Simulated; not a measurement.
# Mn2O4, PBEsol +U: a self-consistent calculation at fixed positions

Program: an electronic-structure code (development build), plane waves with its own PAW datasets. The cell is a known structure type with other elements put in, at an estimated volume. It was generated, and needn't be a real material.

## Input

Lengths are in Å, energies in eV and positions fractional. Keys for the starting density, mixing and convergence are left out.

```yaml
crystal:
  lattice:
    - [4.47722365, 0.0, 0.0]
    - [0.0, 4.47722365, 0.0]
    - [0.0, 0.0, 2.94311047]
  atoms:
    - { symbol: Mn, position: [0.0, 0.0, 0.0], spin: 3.0 }
    - { symbol: Mn, position: [0.5, 0.5, 0.5], spin: 3.0 }
    - { symbol: O, position: [0.304, 0.304, 0.0] }
    - { symbol: O, position: [0.696, 0.696, 0.0] }
    - { symbol: O, position: [0.804, 0.196, 0.5] }
    - { symbol: O, position: [0.196, 0.804, 0.5] }
kpoints:
  mp_grid: { grid: [4, 4, 6], shift: [0.0, 0.0, 0.5] }
magnetization:
  spin_polarized: true
scf:
  occupations: { method: fermi_dirac }
hamiltonian:
  pseudopotentials: { kind: paw }
  xc: pbesol
  hubbard:
    projectors: all-electron-ortho-atomic
    sites: [{ species: Mn, l: d, u_eff: 4.1 }]
basis:
  ecutwfc: 420
```

## Result

- Free energy: -9975.3198 eV per cell, -1662.5533 eV per atom (its zero depends on the PAW datasets)
- Energy extrapolated to zero smearing: -9975.2883 eV per cell
- Valence electrons: 54
- k-points at the start of the run: 18
- Spin: collinear
- Total spin moment of the cell: about 6.0 μB

Electrons near each atom are the smooth valence density's integral over a sphere (radii in Å: Mn 1.40, O 0.95). The spheres may overlap, only waves up to 11 Å⁻¹ are summed, and the values aren't ionic charges. The spin moments are the program's own, from other spheres that don't overlap.

| Atom | Electrons | Spin moment, μB |
|---|---|---|
| Mn 1 | 15.48 | 2.88 |
| Mn 2 | 15.48 | 2.88 |
| O 3 | 5.68 | -0.15 |
| O 4 | 5.68 | -0.15 |
| O 5 | 5.68 | -0.15 |
| O 6 | 5.68 | -0.15 |

Long-wave Fourier components of the smooth valence density, as its integral over the cell times exp(-iG·r), in electrons:

| h k l | d, Å | Re | Im |
|---|---|---|---|
| 1 1 0 | 3.166 | 22.8 | 0.00 |
| 1 -1 0 | 3.166 | 22.8 | 0.00 |
| 0 1 1 | 2.459 | 12.7 | 0.00 |
| 0 1 -1 | 2.459 | 12.7 | 0.00 |
| 1 0 1 | 2.459 | 12.7 | 0.00 |
| 1 0 -1 | 2.459 | 12.7 | 0.00 |
| 0 2 0 | 2.239 | 5.88 | 0.00 |
| 2 0 0 | 2.239 | 5.88 | 0.00 |
| 1 1 1 | 2.155 | -11.8 | 0.00 |
| 1 1 -1 | 2.155 | -11.8 | 0.00 |
| 1 -1 1 | 2.155 | 11.8 | 0.00 |
| 1 -1 -1 | 2.155 | 11.8 | 0.00 |
| 1 2 0 | 2.002 | 7.13 | 0.00 |
| 1 -2 0 | 2.002 | -7.13 | 0.00 |

This state isn't known to be the ground state.
